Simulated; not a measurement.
# N2Rh2, r2SCAN: a self-consistent calculation at fixed positions

Program: an electronic-structure code (development build), plane waves with its own PAW datasets. The cell is a known structure type with other elements put in, at an estimated volume. It was generated, and needn't be a real material.

## Input

Lengths are in Å, energies in eV and positions fractional. Keys for the starting density, mixing and convergence are left out.

```yaml
crystal:
  lattice:
    - [2.977886, 0.0, 0.0]
    - [0.0, 2.977886, 0.0]
    - [0.0, 0.0, 5.235952]
  atoms:
    - { symbol: "N", position: [0.0, 0.0, 0.25] }
    - { symbol: "N", position: [0.0, 0.0, 0.75] }
    - { symbol: Rh, position: [0.5, 0.0, 0.0] }
    - { symbol: Rh, position: [0.0, 0.5, 0.5] }
kpoints:
  mp_grid: { grid: [6, 6, 4], shift: [0.0, 0.0, 0.5] }
magnetization:
  spin_polarized: true
  magnetic_field: 62.54
scf:
  occupations: { method: fermi_dirac, width: 0.0156 }
hamiltonian:
  pseudopotentials: { kind: paw }
  xc: r2scan
basis:
  ecutwfc: 500
```

## Result

- Free energy: -13597.7553 eV per cell, -3399.4388 eV per atom (its zero depends on the PAW datasets)
- Energy extrapolated to zero smearing: -13597.7540 eV per cell
- Valence electrons: 44
- k-points at the start of the run: 20
- Spin: collinear
- Total spin moment of the cell: about 0.2 μB

Electrons near each atom are the smooth valence density's integral over a sphere (radii in Å: N 1.02, Rh 1.40). The spheres may overlap, only waves up to 11 Å⁻¹ are summed, and the values aren't ionic charges. The spin moments are the program's own, from other spheres that don't overlap.

| Atom | Electrons | Spin moment, μB |
|---|---|---|
| N 1 | 5.04 | 0.04 |
| N 2 | 5.04 | 0.04 |
| Rh 3 | 16.75 | 0.06 |
| Rh 4 | 16.75 | 0.06 |

Long-wave Fourier components of the smooth valence density, as its integral over the cell times exp(-iG·r), in electrons:

| h k l | d, Å | Re | Im |
|---|---|---|---|
| 0 1 0 | 2.978 | 6.62 | 0.00 |
| 1 0 0 | 2.978 | 6.62 | 0.00 |
| 0 0 2 | 2.618 | 12.8 | 0.00 |
| 0 1 1 | 2.588 | 18.5 | 0.00 |
| 0 1 -1 | 2.588 | 18.5 | 0.00 |
| 1 0 1 | 2.588 | -18.5 | 0.00 |
| 1 0 -1 | 2.588 | -18.5 | 0.00 |
| 1 1 0 | 2.106 | -9.97 | 0.00 |
| 1 -1 0 | 2.106 | -9.97 | 0.00 |
| 0 1 2 | 1.966 | -3.97 | 0.00 |
| 0 1 -2 | 1.966 | -3.97 | 0.00 |
| 1 0 2 | 1.966 | -3.97 | 0.00 |
| 1 0 -2 | 1.966 | -3.97 | 0.00 |
| 1 1 2 | 1.641 | -12.0 | 0.00 |

This state isn't known to be the ground state.
